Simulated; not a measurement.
# NaRhRb2F6, PBE: a self-consistent calculation at fixed positions

Program: an electronic-structure code (development build), plane waves with its own PAW datasets. The cell is strained, with displaced atoms. It was generated, and needn't be a real material.

## Input

Lengths are in Å, energies in eV and positions fractional. Keys for the starting density, mixing and convergence are left out.

```yaml
crystal:
  lattice:
    - [-0.039597, 4.070031, 4.300268]
    - [4.241468, 0.131477, 4.129194]
    - [4.293083, 3.950572, 0.079861]
  atoms:
    - { symbol: Na, position: [0.459793, 0.509674, 0.517665] }
    - { symbol: Rh, position: [0.974413, 0.036005, 0.005712] }
    - { symbol: Rb, position: [0.229756, 0.282963, 0.251132] }
    - { symbol: Rb, position: [0.744217, 0.697605, 0.783668] }
    - { symbol: F, position: [0.769388, 0.214213, 0.204737] }
    - { symbol: F, position: [0.215859, 0.777, 0.254997] }
    - { symbol: F, position: [0.287898, 0.757494, 0.748095] }
    - { symbol: F, position: [0.758661, 0.247309, 0.76958] }
    - { symbol: F, position: [0.282613, 0.175924, 0.790537] }
    - { symbol: F, position: [0.750248, 0.77579, 0.22167] }
kpoints:
  mp_grid: { grid: [4, 4, 4], shift: [0.5, 0.5, 0.5] }
magnetization:
  spin_polarized: false
scf:
  occupations: { method: fermi_dirac, width: 0.023 }
  lower_state_search: "off"
hamiltonian:
  pseudopotentials: { kind: paw }
  xc: pbe
basis:
  ecutwfc: 420
```

## Result

- Free energy: -19277.3198 eV per cell, -1927.7320 eV per atom (its zero depends on the PAW datasets)
- Energy extrapolated to zero smearing: -19277.3198 eV per cell
- Valence electrons: 86
- k-points at the start of the run: 32
- Spin: not polarised

Electrons near each atom are the smooth valence density's integral over a sphere (radii in Å: Na 1.40, Rh 1.40, Rb 1.40, F 0.96). The spheres may overlap, only waves up to 11 Å⁻¹ are summed, and the values aren't ionic charges.

| Atom | Electrons |
|---|---|
| Na 1 | 8.74 |
| Rh 2 | 17.94 |
| Rb 3 | 7.49 |
| Rb 4 | 7.53 |
| F 5 | 7.02 |
| F 6 | 6.77 |
| F 7 | 6.71 |
| F 8 | 6.84 |
| F 9 | 6.73 |
| F 10 | 6.70 |

Long-wave Fourier components of the smooth valence density, as its integral over the cell times exp(-iG·r), in electrons:

| h k l | d, Å | Re | Im |
|---|---|---|---|
| 1 0 0 | 4.895 | 6.38 | 0.58 |
| 1 1 1 | 4.838 | 12.8 | -1.68 |
| 0 0 1 | 4.700 | 12.3 | 0.45 |
| 0 1 0 | 4.627 | 9.05 | -1.90 |
| 0 1 1 | 4.286 | 21.5 | -7.48 |
| 1 1 0 | 4.168 | 21.5 | -2.74 |
| 1 0 1 | 3.939 | 20.2 | 0.83 |
| 1 0 -1 | 3.021 | 14.4 | 12.1 |
| 1 2 1 | 2.956 | 14.8 | -7.23 |
| 2 1 1 | 2.955 | 13.4 | 3.40 |
| 1 1 2 | 2.906 | 15.2 | -2.87 |
| 1 -1 0 | 2.895 | 12.1 | 4.79 |
| 0 1 -1 | 2.778 | 14.1 | -2.70 |
| 1 -1 -1 | 2.585 | -0.73 | 2.73 |

This state isn't known to be the ground state.
